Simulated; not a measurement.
# Si2Cu2Lu2, r2SCAN: a self-consistent calculation at fixed positions

Program: an electronic-structure code (development build), plane waves with its own PAW datasets. The cell matches entry 1542222 of the Crystallography Open Database, at 1.027 times its volume per atom.

## Input

Lengths are in Å, energies in eV and positions fractional. Keys for the starting density, mixing and convergence are left out.

```yaml
crystal:
  lattice:
    - [2.083391, 3.608533, 0.0]
    - [-2.083391, 3.608533, 0.0]
    - [0.0, 0.0, 7.102697]
  atoms:
    - { symbol: Si, position: [0.3333, 0.3334, 0.75] }
    - { symbol: Si, position: [0.6666, 0.6667, 0.25] }
    - { symbol: Cu, position: [0.3333, 0.3334, 0.25] }
    - { symbol: Cu, position: [0.6666, 0.6667, 0.75] }
    - { symbol: Lu, position: [0.0, 0.0, 0.0] }
    - { symbol: Lu, position: [0.0, 0.0, 0.5] }
kpoints:
  mp_grid: { grid: [5, 5, 3], shift: [0.0, 0.0, 0.5] }
magnetization:
  spin_polarized: false
scf:
  occupations: { method: methfessel_paxton, width: 0.293 }
  lower_state_search: "off"
hamiltonian:
  pseudopotentials: { kind: paw }
  xc: r2scan
basis:
  ecutwfc: 500
```

## Result

- Free energy: -44032.0785 eV per cell, -7338.6798 eV per atom (its zero depends on the PAW datasets)
- Energy extrapolated to zero smearing: -44032.0761 eV per cell
- Valence electrons: 96
- k-points at the start of the run: 18
- Spin: not polarised

Electrons near each atom are the smooth valence density's integral over a sphere (radii in Å: Si 1.40, Cu 1.40, Lu 1.40). The spheres may overlap, only waves up to 11 Å⁻¹ are summed, and the values aren't ionic charges.

| Atom | Electrons |
|---|---|
| Si 1 | 3.46 |
| Si 2 | 3.46 |
| Cu 3 | 18.83 |
| Cu 4 | 18.83 |
| Lu 5 | 22.85 |
| Lu 6 | 22.85 |

Long-wave Fourier components of the smooth valence density, as its integral over the cell times exp(-iG·r), in electrons:

| h k l | d, Å | Re | Im |
|---|---|---|---|
| 0 1 0 | 3.608 | 20.3 | 0.01 |
| 1 0 0 | 3.608 | 20.3 | -0.01 |
| 1 1 0 | 3.608 | 20.4 | 0.00 |
| 0 0 2 | 3.551 | 2.97 | 0.00 |
| 0 1 1 | 3.217 | -23.7 | 0.01 |
| 0 1 -1 | 3.217 | 23.7 | -0.01 |
| 1 0 1 | 3.217 | -23.7 | -0.01 |
| 1 0 -1 | 3.217 | 23.7 | 0.01 |
| 1 1 1 | 3.217 | 23.7 | 0.00 |
| 1 1 -1 | 3.217 | -23.7 | 0.00 |
| 0 1 2 | 2.531 | 44.6 | 0.00 |
| 0 1 -2 | 2.531 | 44.6 | 0.00 |
| 1 0 2 | 2.531 | 44.6 | 0.00 |
| 1 0 -2 | 2.531 | 44.6 | 0.00 |

This state isn't known to be the ground state.
